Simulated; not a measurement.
# Rb2PbCl6, PBE: a self-consistent calculation at fixed positions

Program: an electronic-structure code (development build), plane waves with its own PAW datasets. The cell is strained, with displaced atoms. It was generated, and needn't be a real material.

## Input

Lengths are in Å, energies in eV and positions fractional. Keys for the starting density, mixing and convergence are left out.

```yaml
crystal:
  lattice:
    - [0.015435, 5.20219, 5.222097]
    - [5.187965, -0.016617, 5.25415]
    - [5.173826, 5.220102, -0.002478]
  atoms:
    - { symbol: Rb, position: [0.288466, 0.211192, 0.261924] }
    - { symbol: Rb, position: [0.73621, 0.780536, 0.728163] }
    - { symbol: Pb, position: [0.952579, 0.013497, 0.014696] }
    - { symbol: Cl, position: [0.782783, 0.251655, 0.255823] }
    - { symbol: Cl, position: [0.230716, 0.7447, 0.281901] }
    - { symbol: Cl, position: [0.248774, 0.765896, 0.71685] }
    - { symbol: Cl, position: [0.751854, 0.244893, 0.782237] }
    - { symbol: Cl, position: [0.239941, 0.240704, 0.782547] }
    - { symbol: Cl, position: [0.774022, 0.741146, 0.261636] }
kpoints:
  mp_grid: { grid: [3, 3, 3], shift: [0.0, 0.5, 0.5] }
magnetization:
  spin_polarized: false
scf:
  occupations: { method: fermi_dirac }
  lower_state_search: "off"
hamiltonian:
  pseudopotentials: { kind: paw }
  xc: pbe
basis:
  ecutwfc: 420
```

## Result

- Free energy: -24928.7747 eV per cell, -2769.8639 eV per atom (its zero depends on the PAW datasets)
- Energy extrapolated to zero smearing: -24928.7724 eV per cell
- Valence electrons: 74
- k-points at the start of the run: 14
- Spin: not polarised

Electrons near each atom are the smooth valence density's integral over a sphere (radii in Å: Rb 1.40, Pb 1.40, Cl 1.28). The spheres may overlap, only waves up to 11 Å⁻¹ are summed, and the values aren't ionic charges.

| Atom | Electrons |
|---|---|
| Rb 1 | 7.43 |
| Rb 2 | 7.43 |
| Pb 3 | 12.05 |
| Cl 4 | 6.18 |
| Cl 5 | 6.13 |
| Cl 6 | 6.13 |
| Cl 7 | 6.29 |
| Cl 8 | 6.15 |
| Cl 9 | 6.22 |

Long-wave Fourier components of the smooth valence density, as the integral over the cell of the density times exp(-iG·r), in electrons:

| h k l | d, Å | Re | Im |
|---|---|---|---|
| 0 1 0 | 6.040 | 15.0 | -0.81 |
| 0 0 1 | 6.019 | 9.23 | -1.34 |
| 1 1 1 | 6.015 | 11.2 | 1.13 |
| 1 0 0 | 5.991 | 12.0 | 3.08 |
| 1 1 0 | 5.239 | 8.56 | 2.09 |
| 1 0 1 | 5.219 | 8.84 | 2.27 |
| 0 1 1 | 5.173 | 8.50 | -5.80 |
| 0 1 -1 | 3.710 | 9.91 | -5.10 |
| 1 2 1 | 3.692 | 10.1 | 1.41 |
| 2 1 1 | 3.686 | 9.04 | 3.20 |
| 1 1 2 | 3.675 | 10.5 | 0.69 |
| 1 -1 0 | 3.674 | 8.80 | 1.61 |
| 1 0 -1 | 3.671 | 9.43 | 5.29 |
| 1 2 0 | 3.165 | 3.89 | 0.92 |

This state isn't known to be the ground state.
